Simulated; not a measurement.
# I6Si2, r2SCAN: a self-consistent calculation at fixed positions

Program: an electronic-structure code (development build), plane waves with its own PAW datasets. The cell is strained, with displaced atoms. It was generated, and needn't be a real material.

## Input

Lengths are in Å, energies in eV and positions fractional. Keys for the starting density, mixing and convergence are left out.

```yaml
crystal:
  lattice:
    - [7.184292, 0.008439, -0.047881]
    - [-3.584837, 6.062439, -0.058905]
    - [-3.639183, 1.919156, 7.513437]
  atoms:
    - { symbol: I, position: [0.771752, 0.902627, 0.258183] }
    - { symbol: I, position: [0.095135, 0.590919, 0.263313] }
    - { symbol: I, position: [0.387081, 0.233245, 0.254207] }
    - { symbol: I, position: [0.256503, 0.099868, 0.733532] }
    - { symbol: I, position: [0.904567, 0.40105, 0.731553] }
    - { symbol: I, position: [0.591262, 0.741865, 0.74673] }
    - { symbol: Si, position: [0.048219, 0.939216, 0.164588] }
    - { symbol: Si, position: [0.950052, 0.042011, 0.84386] }
kpoints:
  mp_grid: { grid: [3, 3, 3], shift: [0.5, 0.5, 0.5] }
magnetization:
  spin_polarized: false
scf:
  occupations: { method: fermi_dirac }
  lower_state_search: "off"
hamiltonian:
  pseudopotentials: { kind: paw }
  xc: r2scan
total_charge: 1
basis:
  ecutwfc: 500
```

## Result

- Free energy: -46452.4927 eV per cell, -5806.5616 eV per atom (its zero depends on the PAW datasets)
- Energy extrapolated to zero smearing: -46452.3708 eV per cell
- Valence electrons: 109
- k-points at the start of the run: 14
- Spin: not polarised

Electrons near each atom are the smooth valence density's integral over a sphere (radii in Å: I 1.40, Si 1.40). The spheres may overlap, only waves up to 11 Å⁻¹ are summed, and the values aren't ionic charges.

| Atom | Electrons |
|---|---|
| I 1 | 15.12 |
| I 2 | 15.07 |
| I 3 | 15.13 |
| I 4 | 14.99 |
| I 5 | 15.03 |
| I 6 | 15.05 |
| Si 7 | 3.77 |
| Si 8 | 3.38 |

Long-wave Fourier components of the smooth valence density, as its integral over the cell times exp(-iG·r), in electrons:

| h k l | d, Å | Re | Im |
|---|---|---|---|
| 0 0 1 | 7.515 | -2.74 | -0.21 |
| 1 -1 -1 | 5.952 | 7.28 | 2.17 |
| 1 0 0 | 5.928 | 7.39 | -1.68 |
| 0 1 0 | 5.896 | 5.57 | -0.42 |
| 1 0 -1 | 5.482 | 6.76 | 4.45 |
| 1 -1 0 | 5.421 | 9.51 | -1.13 |
| 0 1 1 | 5.282 | 8.28 | -0.99 |
| 0 1 -1 | 4.185 | -2.26 | 2.59 |
| 1 -1 -2 | 4.158 | -2.44 | 0.38 |
| 1 0 1 | 4.115 | -4.95 | -2.84 |
| 0 0 2 | 3.757 | -71.7 | -1.79 |
| 1 0 -2 | 3.688 | -1.53 | 1.68 |
| 1 -1 1 | 3.645 | -0.17 | -0.75 |
| 2 -1 -1 | 3.592 | -28.2 | 2.70 |

This state isn't known to be the ground state.
